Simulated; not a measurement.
# Te2Pd2Rb2, r2SCAN: a self-consistent calculation at fixed positions

Program: an electronic-structure code (development build), plane waves with its own PAW datasets. The cell is a known structure type with other elements put in, then strained and with its atoms displaced. It was generated, and needn't be a real material.

## Input

Lengths are in Å, energies in eV and positions fractional. Keys for the starting density, mixing and convergence are left out.

```yaml
crystal:
  lattice:
    - [5.868051, -0.1471, -0.012789]
    - [-0.125838, 4.908433, 0.012848]
    - [-0.015523, 0.018229, 7.245045]
  atoms:
    - { symbol: Te, position: [0.222941, 0.961966, 0.293886] }
    - { symbol: Te, position: [0.757215, 0.003863, 0.722024] }
    - { symbol: Pd, position: [0.009567, 0.971832, 0.009934] }
    - { symbol: Pd, position: [0.481114, 0.984814, 0.989675] }
    - { symbol: Rb, position: [0.274832, 0.509106, 0.721385] }
    - { symbol: Rb, position: [0.741795, 0.493704, 0.275495] }
kpoints:
  mp_grid: { grid: [3, 4, 3], shift: [0.0, 0.5, 0.5] }
magnetization:
  spin_polarized: true
  magnetic_field: 3.77
scf:
  occupations: { method: fermi_dirac, width: 0.0347 }
hamiltonian:
  pseudopotentials: { kind: paw }
  xc: r2scan
basis:
  ecutwfc: 500
```

## Result

- Free energy: -34520.4392 eV per cell, -5753.4065 eV per atom (its zero depends on the PAW datasets)
- Energy extrapolated to zero smearing: -34520.4347 eV per cell
- Valence electrons: 86
- k-points at the start of the run: 18
- Spin: collinear, with every site's spin moment under 0.01 μB

Electrons near each atom are the smooth valence density's integral over a sphere (radii in Å: Te 1.40, Pd 1.40, Rb 1.40). The spheres may overlap, only waves up to 11 Å⁻¹ are summed, and the values aren't ionic charges.

| Atom | Electrons |
|---|---|
| Te 1 | 14.22 |
| Te 2 | 14.18 |
| Pd 3 | 17.39 |
| Pd 4 | 17.28 |
| Rb 5 | 7.47 |
| Rb 6 | 7.47 |

Long-wave Fourier components of the smooth valence density, as its integral over the cell times exp(-iG·r), in electrons:

| h k l | d, Å | Re | Im |
|---|---|---|---|
| 0 0 1 | 7.245 | 24.2 | 0.34 |
| 1 0 0 | 5.862 | 1.57 | -2.61 |
| 0 1 0 | 4.904 | 42.6 | 6.96 |
| 1 0 -1 | 4.566 | 11.6 | 2.62 |
| 1 0 1 | 4.548 | -12.3 | -5.33 |
| 0 1 1 | 4.070 | 27.0 | 3.74 |
| 0 1 -1 | 4.052 | 22.0 | 2.43 |
| 1 -1 0 | 3.859 | -0.36 | -3.54 |
| 1 1 0 | 3.671 | 6.86 | -0.49 |
| 0 0 2 | 3.623 | -2.84 | 1.82 |
| 1 -1 -1 | 3.415 | 29.6 | -2.08 |
| 1 -1 1 | 3.397 | -30.0 | -2.67 |
| 1 1 1 | 3.276 | -28.7 | -4.70 |
| 1 1 -1 | 3.273 | 26.1 | 3.67 |

This state isn't known to be the ground state.
